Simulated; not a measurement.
# Sb4Nb2, r2SCAN: a self-consistent calculation at fixed positions

Program: an electronic-structure code (development build), plane waves with its own PAW datasets. The cell matches entry 2310580 of the Crystallography Open Database, at 1.031 times its volume per atom.

## Input

Lengths are in Å, energies in eV and positions fractional. Keys for the starting density, mixing and convergence are left out.

```yaml
crystal:
  lattice:
    - [0.0, 3.668871, 0.0]
    - [5.171615, -1.834436, 0.0]
    - [-0.953802, 1.834436, -7.2849]
  atoms:
    - { symbol: Sb, position: [0.142, 0.257, 0.973] }
    - { symbol: Sb, position: [0.858, 0.743, 0.027] }
    - { symbol: Nb, position: [0.843, 0.382, 0.696] }
    - { symbol: Nb, position: [0.157, 0.618, 0.304] }
    - { symbol: Sb, position: [0.596, 0.799, 0.607] }
    - { symbol: Sb, position: [0.404, 0.201, 0.393] }
kpoints:
  mp_grid: { grid: [5, 4, 3], shift: [0.0, 0.5, 0.0] }
magnetization:
  spin_polarized: false
scf:
  occupations: { method: fermi_dirac }
  lower_state_search: "off"
hamiltonian:
  pseudopotentials: { kind: paw }
  xc: r2scan
basis:
  ecutwfc: 500
```

## Result

- Free energy: -35125.6283 eV per cell, -5854.2714 eV per atom (its zero depends on the PAW datasets)
- Energy extrapolated to zero smearing: -35125.6145 eV per cell
- Valence electrons: 86
- k-points at the start of the run: 30
- Spin: not polarised

Electrons near each atom are the smooth valence density's integral over a sphere (radii in Å: Sb 1.40, Nb 1.40). The spheres may overlap, only waves up to 11 Å⁻¹ are summed, and the values aren't ionic charges.

| Atom | Electrons |
|---|---|
| Sb 1 | 13.26 |
| Sb 2 | 13.26 |
| Nb 3 | 11.25 |
| Nb 4 | 11.25 |
| Sb 5 | 13.20 |
| Sb 6 | 13.20 |

Long-wave Fourier components of the smooth valence density, as its integral over the cell times exp(-iG·r), in electrons:

| h k l | d, Å | Re | Im |
|---|---|---|---|
| 0 0 1 | 7.285 | -2.17 | 0.00 |
| 0 1 0 | 5.128 | -8.69 | 0.00 |
| 0 1 -1 | 4.476 | -4.11 | 0.00 |
| 0 1 1 | 3.958 | 0.18 | 0.00 |
| 0 0 2 | 3.643 | 11.2 | 0.00 |
| 1 0 0 | 3.395 | 4.60 | 0.00 |
| 1 -1 1 | 3.395 | 4.59 | 0.00 |
| 1 0 1 | 3.329 | 5.43 | 0.00 |
| 1 -1 0 | 3.329 | 5.43 | 0.00 |
| 0 1 -2 | 3.170 | -8.72 | 0.00 |
| 1 0 -1 | 2.875 | 33.2 | 0.00 |
| 1 -1 2 | 2.875 | 33.2 | 0.00 |
| 0 1 2 | 2.803 | 23.4 | 0.00 |
| 1 0 2 | 2.759 | 21.2 | 0.00 |

This state isn't known to be the ground state.
